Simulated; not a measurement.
# Ba3In2Br2O5, PBE: a self-consistent calculation at fixed positions

Program: an electronic-structure code (development build), plane waves with its own PAW datasets. The cell is strained, with displaced atoms. It was generated, and needn't be a real material.

## Input

Lengths are in Å, energies in eV and positions fractional. Keys for the starting density, mixing and convergence are left out.

```yaml
crystal:
  lattice:
    - [0.009246, 4.290999, -0.029734]
    - [4.209522, 0.009246, 0.00142]
    - [2.105071, 2.240471, -12.594079]
  atoms:
    - { symbol: Ba, position: [0.471308, 0.478192, 0.008708] }
    - { symbol: Ba, position: [0.390263, 0.308218, 0.328248] }
    - { symbol: Ba, position: [0.692527, 0.685837, 0.692314] }
    - { symbol: In, position: [0.102677, 0.11121, 0.858948] }
    - { symbol: In, position: [0.900233, 0.841514, 0.154834] }
    - { symbol: Br, position: [0.102943, 0.218642, 0.598444] }
    - { symbol: Br, position: [0.77522, 0.799202, 0.390483] }
    - { symbol: O, position: [0.615016, 0.070886, 0.800108] }
    - { symbol: O, position: [0.026535, 0.599096, 0.821233] }
    - { symbol: O, position: [0.430898, 0.944893, 0.172715] }
    - { symbol: O, position: [0.885327, 0.38793, 0.176241] }
    - { symbol: O, position: [0.033203, 0.035737, 0.99341] }
kpoints:
  mp_grid: { grid: [4, 4, 2], shift: [0.0, 0.5, 0.0] }
magnetization:
  spin_polarized: false
scf:
  occupations: { method: fermi_dirac }
  lower_state_search: "off"
hamiltonian:
  pseudopotentials: { kind: paw }
  xc: pbe
basis:
  ecutwfc: 420
```

## Result

- Free energy: -37455.6309 eV per cell, -3121.3026 eV per atom (its zero depends on the PAW datasets)
- Energy extrapolated to zero smearing: -37455.6308 eV per cell
- Valence electrons: 100
- k-points at the start of the run: 16
- Spin: not polarised

Electrons near each atom are the smooth valence density's integral over a sphere (radii in Å: Ba 1.40, In 1.40, Br 1.40, O 0.95). The spheres may overlap, only waves up to 11 Å⁻¹ are summed, and the values aren't ionic charges.

| Atom | Electrons |
|---|---|
| Ba 1 | 7.37 |
| Ba 2 | 7.46 |
| Ba 3 | 7.60 |
| In 4 | 12.38 |
| In 5 | 11.94 |
| Br 6 | 6.22 |
| Br 7 | 6.24 |
| O 8 | 5.64 |
| O 9 | 5.66 |
| O 10 | 5.64 |
| O 11 | 5.71 |
| O 12 | 5.92 |

Long-wave Fourier components of the smooth valence density, as its integral over the cell times exp(-iG·r), in electrons:

| h k l | d, Å | Re | Im |
|---|---|---|---|
| 0 0 1 | 12.579 | 21.7 | -0.24 |
| 0 0 2 | 6.290 | -15.0 | 0.08 |
| 1 0 1 | 4.239 | 12.6 | 2.51 |
| 1 0 0 | 4.220 | 13.4 | 5.12 |
| 0 0 3 | 4.193 | -13.1 | -2.32 |
| 0 1 0 | 4.152 | 11.6 | -1.13 |
| 0 1 1 | 4.151 | 12.3 | 0.60 |
| 1 0 2 | 3.842 | 10.3 | -8.53 |
| 1 0 -1 | 3.798 | 4.63 | -7.27 |
| 0 1 -1 | 3.763 | 2.24 | -1.46 |
| 0 1 2 | 3.761 | 7.99 | -1.91 |
| 1 0 3 | 3.288 | -4.01 | 3.50 |
| 1 0 -2 | 3.242 | -6.91 | -6.45 |
| 0 1 -2 | 3.230 | -9.50 | -5.07 |

This state isn't known to be the ground state.
